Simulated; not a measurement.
# Cl2Cr, a composed functional: a self-consistent calculation at fixed positions

Program: an electronic-structure code (development build), plane waves with its own PAW datasets. The cell is a known structure type with other elements put in, at an estimated volume. It was generated, and needn't be a real material.

## Input

Lengths are in Å, energies in eV and positions fractional. Keys for the starting density, mixing and convergence are left out.

```yaml
crystal:
  lattice:
    - [3.53285943, 0.0, 0.0]
    - [-1.76643021, 3.05954795, 0.0]
    - [0.0, 0.0, 5.75096342]
  atoms:
    - { symbol: Cl, position: [0.3333, 0.6667, 0.23] }
    - { symbol: Cl, position: [0.6667, 0.3333, 0.77] }
    - { symbol: Cr, position: [0.0, 0.0, 0.0] }
kpoints:
  mp_grid: { grid: [6, 6, 3], shift: [0.0, 0.0, 0.5] }
magnetization:
  spin_polarized: false
scf:
  occupations: { method: fermi_dirac }
  lower_state_search: "off"
hamiltonian:
  pseudopotentials: { kind: paw }
  xc: { exchange: r2scan, correlation: pbe }
basis:
  ecutwfc: 500
```

## Result

- Free energy: -5551.5340 eV per cell, -1850.5113 eV per atom (its zero depends on the PAW datasets)
- Energy extrapolated to zero smearing: -5551.4392 eV per cell
- Valence electrons: 28
- k-points at the start of the run: 34
- Spin: not polarised

Electrons near each atom are the smooth valence density's integral over a sphere (radii in Å: Cl 1.28, Cr 1.40). The spheres may overlap, only waves up to 11 Å⁻¹ are summed, and the values aren't ionic charges.

| Atom | Electrons |
|---|---|
| Cl 1 | 6.32 |
| Cl 2 | 6.32 |
| Cr 3 | 13.21 |

Long-wave Fourier components of the smooth valence density, as the integral over the cell of the density times exp(-iG·r), in electrons:

| h k l | d, Å | Re | Im |
|---|---|---|---|
| 0 0 1 | 5.751 | 13.7 | 0.00 |
| 0 1 0 | 3.059 | 5.86 | 0.00 |
| 1 0 0 | 3.059 | 5.86 | 0.00 |
| 1 -1 0 | 3.059 | 5.86 | 0.00 |
| 0 0 2 | 2.876 | 2.81 | 0.00 |
| 0 1 1 | 2.701 | 13.4 | 0.00 |
| 0 1 -1 | 2.701 | 3.23 | 0.00 |
| 1 0 1 | 2.701 | 3.23 | 0.00 |
| 1 0 -1 | 2.701 | 13.4 | 0.00 |
| 1 -1 1 | 2.701 | 13.4 | 0.00 |
| 1 -1 -1 | 2.701 | 3.23 | 0.00 |
| 0 1 2 | 2.095 | 9.28 | 0.00 |
| 0 1 -2 | 2.095 | 7.84 | 0.00 |
| 1 0 2 | 2.095 | 7.84 | 0.00 |

This state isn't known to be the ground state. Spin polarisation was switched off, and a magnetic state may lie much lower.
